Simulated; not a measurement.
# InBr2, r2SCAN: a self-consistent calculation at fixed positions

Program: an electronic-structure code (development build), plane waves with its own PAW datasets. The cell is a known structure type with other elements put in, then strained and with its atoms displaced. It was generated, and needn't be a real material.

## Input

Lengths are in Å, energies in eV and positions fractional. Keys for the starting density, mixing and convergence are left out.

```yaml
crystal:
  lattice:
    - [3.897137, 0.016162, 0.006679]
    - [-1.934572, 3.300419, -0.000868]
    - [0.010974, 0.00469, 6.428889]
  atoms:
    - { symbol: In, position: [0.987536, 0.014268, 0.021669] }
    - { symbol: Br, position: [0.300604, 0.616307, 0.255095] }
    - { symbol: Br, position: [0.638176, 0.3118, 0.740375] }
kpoints:
  mp_grid: { grid: [5, 5, 3], shift: [0.0, 0.5, 0.5] }
magnetization:
  spin_polarized: false
scf:
  occupations: { method: gaussian, width: 0.0164 }
  lower_state_search: "off"
hamiltonian:
  pseudopotentials: { kind: paw }
  xc: r2scan
basis:
  ecutwfc: 500
```

## Result

- Free energy: -11199.1331 eV per cell, -3733.0444 eV per atom (its zero depends on the PAW datasets)
- Energy extrapolated to zero smearing: -11199.1330 eV per cell
- Valence electrons: 27
- k-points at the start of the run: 38
- Spin: not polarised

Electrons near each atom are the smooth valence density's integral over a sphere (radii in Å: In 1.40, Br 1.40). The spheres may overlap, only waves up to 11 Å⁻¹ are summed, and the values aren't ionic charges.

| Atom | Electrons |
|---|---|
| In 1 | 11.45 |
| Br 2 | 6.19 |
| Br 3 | 6.08 |

Long-wave Fourier components of the smooth valence density, as the integral over the cell of the density times exp(-iG·r), in electrons:

| h k l | d, Å | Re | Im |
|---|---|---|---|
| 0 0 1 | 6.429 | 10.5 | -1.44 |
| 1 0 0 | 3.370 | 4.92 | 0.01 |
| 1 -1 0 | 3.346 | 5.15 | 1.45 |
| 0 1 0 | 3.308 | 4.32 | -1.57 |
| 0 0 2 | 3.214 | 1.28 | -2.33 |
| 1 0 1 | 2.990 | 2.76 | -1.42 |
| 1 0 -1 | 2.980 | 12.3 | 2.50 |
| 1 -1 1 | 2.970 | 12.6 | 0.12 |
| 1 -1 -1 | 2.965 | 2.19 | 2.47 |
| 0 1 1 | 2.943 | 11.7 | -0.51 |
| 0 1 -1 | 2.940 | 3.14 | -0.57 |
| 1 0 2 | 2.330 | 7.32 | -0.76 |
| 1 0 -2 | 2.322 | 6.79 | 2.26 |
| 1 -1 2 | 2.321 | 6.96 | -0.65 |

This state isn't known to be the ground state.
